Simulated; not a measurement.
# YbMo5Ni, PBE: a self-consistent calculation at fixed positions

Program: an electronic-structure code (development build), plane waves with its own PAW datasets. The cell is a known structure type with other elements put in, then strained and with its atoms displaced. It was generated, and needn't be a real material.

## Input

Lengths are in Å, energies in eV and positions fractional. Keys for the starting density, mixing and convergence are left out.

```yaml
crystal:
  lattice:
    - [4.172944, -0.030195, -0.094374]
    - [-0.030195, 4.043732, -0.014652]
    - [-0.153868, -0.023888, 6.691464]
  atoms:
    - { symbol: Yb, position: [0.97191, 0.995193, 0.998196] }
    - { symbol: Mo, position: [0.494208, 0.498016, 0.99939] }
    - { symbol: Mo, position: [0.490485, 0.976844, 0.288376] }
    - { symbol: Mo, position: [0.014418, 0.50103, 0.302776] }
    - { symbol: Mo, position: [0.540086, 0.998797, 0.704893] }
    - { symbol: Mo, position: [0.984813, 0.504235, 0.700869] }
    - { symbol: Ni, position: [0.973202, 0.005289, 0.491169] }
kpoints:
  mp_grid: { grid: [4, 5, 3], shift: [0.5, 0.0, 0.0] }
magnetization:
  spin_polarized: false
scf:
  occupations: { method: fermi_dirac, width: 0.0103 }
  lower_state_search: "off"
hamiltonian:
  pseudopotentials: { kind: paw }
  xc: pbe
basis:
  ecutwfc: 420
```

## Result

- Free energy: -44409.1319 eV per cell, -6344.1617 eV per atom (its zero depends on the PAW datasets)
- Energy extrapolated to zero smearing: -44409.1303 eV per cell
- Valence electrons: 112
- k-points at the start of the run: 30
- Spin: not polarised

Electrons near each atom are the smooth valence density's integral over a sphere (radii in Å: Yb 1.40, Mo 1.40, Ni 1.38). The spheres may overlap, only waves up to 11 Å⁻¹ are summed, and the values aren't ionic charges.

| Atom | Electrons |
|---|---|
| Yb 1 | 22.66 |
| Mo 2 | 12.80 |
| Mo 3 | 12.82 |
| Mo 4 | 12.84 |
| Mo 5 | 12.84 |
| Mo 6 | 12.85 |
| Ni 7 | 18.59 |

Long-wave Fourier components of the smooth valence density, as its integral over the cell times exp(-iG·r), in electrons:

| h k l | d, Å | Re | Im |
|---|---|---|---|
| 0 0 1 | 6.686 | 3.26 | -0.68 |
| 1 0 0 | 4.169 | 24.4 | 7.62 |
| 0 1 0 | 4.043 | 24.3 | 1.80 |
| 1 0 -1 | 3.613 | -2.56 | 0.09 |
| 0 1 -1 | 3.472 | -5.52 | 1.20 |
| 1 0 1 | 3.467 | -10.8 | -0.31 |
| 0 1 1 | 3.448 | -3.50 | -0.20 |
| 0 0 2 | 3.343 | 11.7 | 1.74 |
| 1 -1 0 | 2.925 | 7.03 | 7.57 |
| 1 1 0 | 2.881 | 7.19 | 5.98 |
| 1 -1 -1 | 2.706 | 16.9 | -0.49 |
| 1 1 -1 | 2.682 | 18.5 | 1.98 |
| 1 0 -2 | 2.668 | 19.9 | 1.09 |
| 1 -1 1 | 2.654 | 17.1 | -1.00 |

This state isn't known to be the ground state.
